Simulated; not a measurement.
# W2O4, r2SCAN +U with spin-orbit coupling: a self-consistent calculation at fixed positions

Program: an electronic-structure code (development build), plane waves with its own PAW datasets. The cell is a known structure type with other elements put in, at an estimated volume. It was generated, and needn't be a real material.

## Input

Lengths are in Å, energies in eV and positions fractional. Keys for the starting density, mixing and convergence are left out.

```yaml
crystal:
  lattice:
    - [4.71789154, 0.0, 0.0]
    - [0.0, 4.71789154, 0.0]
    - [0.0, 0.0, 3.10131391]
  atoms:
    - { symbol: W, position: [0.0, 0.0, 0.0] }
    - { symbol: W, position: [0.5, 0.5, 0.5] }
    - { symbol: O, position: [0.304, 0.304, 0.0] }
    - { symbol: O, position: [0.696, 0.696, 0.0] }
    - { symbol: O, position: [0.804, 0.196, 0.5] }
    - { symbol: O, position: [0.196, 0.804, 0.5] }
kpoints:
  mp_grid: { grid: [4, 4, 6], shift: [0.0, 0.0, 0.5] }
magnetization:
  noncollinear: true
  spin_orbit: true
scf:
  occupations: { method: fermi_dirac }
hamiltonian:
  pseudopotentials: { kind: paw_fr }
  xc: r2scan
  hubbard:
    projectors: all-electron-ortho-atomic
    sites: [{ species: W, l: d, u: 1.63, j: 0.59 }]
basis:
  ecutwfc: 500
```

## Result

- Free energy: -23018.3647 eV per cell, -3836.3941 eV per atom (its zero depends on the PAW datasets)
- Energy extrapolated to zero smearing: -23018.2981 eV per cell
- Valence electrons: 52
- k-points at the start of the run: 18
- Spin: spinor wavefunctions, with every site's spin moment under 0.01 μB

Electrons near each atom are the smooth valence density's integral over a sphere (radii in Å: W 1.40, O 0.95). The spheres may overlap, only waves up to 11 Å⁻¹ are summed, and the values aren't ionic charges.

| Atom | Electrons |
|---|---|
| W 1 | 12.82 |
| W 2 | 12.82 |
| O 3 | 5.84 |
| O 4 | 5.84 |
| O 5 | 5.84 |
| O 6 | 5.84 |

Eigenvalues of the Hubbard occupation matrices (spin and orbital together):

- W 1 5d: 0.29 0.29 0.31 0.31 0.33 0.33 0.52 0.52 0.58 0.58
- W 2 5d: 0.29 0.29 0.31 0.31 0.33 0.33 0.52 0.52 0.58 0.58

Long-wave Fourier components of the smooth valence density, as its integral over the cell times exp(-iG·r), in electrons:

| h k l | d, Å | Re | Im |
|---|---|---|---|
| 1 1 0 | 3.336 | 18.1 | 0.00 |
| 1 -1 0 | 3.336 | 18.1 | 0.00 |
| 0 1 1 | 2.591 | 6.83 | 0.00 |
| 0 1 -1 | 2.591 | 6.83 | 0.00 |
| 1 0 1 | 2.591 | 6.83 | 0.00 |
| 1 0 -1 | 2.591 | 6.83 | 0.00 |
| 0 2 0 | 2.359 | -0.85 | 0.00 |
| 2 0 0 | 2.359 | -0.85 | 0.00 |
| 1 1 1 | 2.271 | -12.6 | 0.00 |
| 1 1 -1 | 2.271 | -12.6 | 0.00 |
| 1 -1 1 | 2.271 | 12.6 | 0.00 |
| 1 -1 -1 | 2.271 | 12.6 | 0.00 |
| 1 2 0 | 2.110 | 7.80 | 0.00 |
| 1 -2 0 | 2.110 | -7.80 | 0.00 |

A later search on this cell and these settings reached a state 178 meV per atom lower, so the state above isn't the ground state.
